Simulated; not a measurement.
# NaCuO2, r2SCAN0: a self-consistent calculation at fixed positions

Program: an electronic-structure code (development build), plane waves with its own PAW datasets. The cell is a known structure type with other elements put in, at an estimated volume. It was generated, and needn't be a real material.

## Input

Lengths are in Å, energies in eV and positions fractional. Keys for the starting density, mixing and convergence are left out.

```yaml
crystal:
  lattice:
    - [0.82778189, -2.95183134, 0.0]
    - [0.0, 1.59197828, -2.61994735]
    - [4.84918833, 2.95183134, 0.0]
  atoms:
    - { symbol: Na, position: [0.0, 0.0, 0.0], spin: 0.0 }
    - { symbol: Cu, position: [0.5, 0.5, 0.5], spin: 1.0 }
    - { symbol: O, position: [0.222, 0.778, 0.666], spin: 0.0 }
    - { symbol: O, position: [0.778, 0.222, 0.334], spin: 0.0 }
kpoints:
  mp_grid: { grid: [7, 7, 4], shift: [0, 0, 0] }
magnetization:
  spin_polarized: true
scf:
  occupations: { method: fermi_dirac }
hamiltonian:
  pseudopotentials: { kind: paw }
  xc: r2scan0
basis:
  ecutwfc: 500
```

## Result

- Free energy: -9252.3931 eV per cell, -2313.0983 eV per atom (its zero depends on the PAW datasets)
- Energy extrapolated to zero smearing: -9252.3931 eV per cell
- Valence electrons: 40
- k-points at the start of the run: 60
- Spin: collinear
- Total spin moment of the cell: about 2.0 μB

Electrons near each atom are the smooth valence density's integral over a sphere (radii in Å: Na 1.40, Cu 1.40, O 0.95). The spheres may overlap, only waves up to 11 Å⁻¹ are summed, and the values aren't ionic charges. The spin moments are the program's own, from other spheres that don't overlap.

| Atom | Electrons | Spin moment, μB |
|---|---|---|
| Na 1 | 8.31 | 0.00 |
| Cu 2 | 19.25 | 1.14 |
| O 3 | 5.71 | 0.44 |
| O 4 | 5.71 | 0.44 |

Long-wave Fourier components of the smooth valence density, as the integral over the cell of the density times exp(-iG·r), in electrons:

| h k l | d, Å | Re | Im |
|---|---|---|---|
| 0 0 1 | 5.394 | -14.8 | 0.00 |
| 0 0 2 | 2.697 | 15.7 | 0.00 |
| 0 1 0 | 2.620 | -5.70 | 0.00 |
| 1 0 0 | 2.620 | -5.70 | 0.00 |
| 1 -1 -1 | 2.620 | -5.70 | 0.00 |
| 0 1 1 | 2.523 | 11.9 | 0.00 |
| 1 0 -1 | 2.523 | 11.9 | 0.00 |
| 1 -1 0 | 2.523 | 11.9 | 0.00 |
| 0 1 -1 | 2.220 | 23.2 | 0.00 |
| 1 -1 -2 | 2.220 | 23.2 | 0.00 |
| 1 0 1 | 2.220 | 23.2 | 0.00 |
| 0 1 2 | 2.053 | -1.30 | 0.00 |
| 1 0 -2 | 2.053 | -1.30 | 0.00 |
| 1 -1 1 | 2.053 | -1.30 | 0.00 |

This state isn't known to be the ground state.
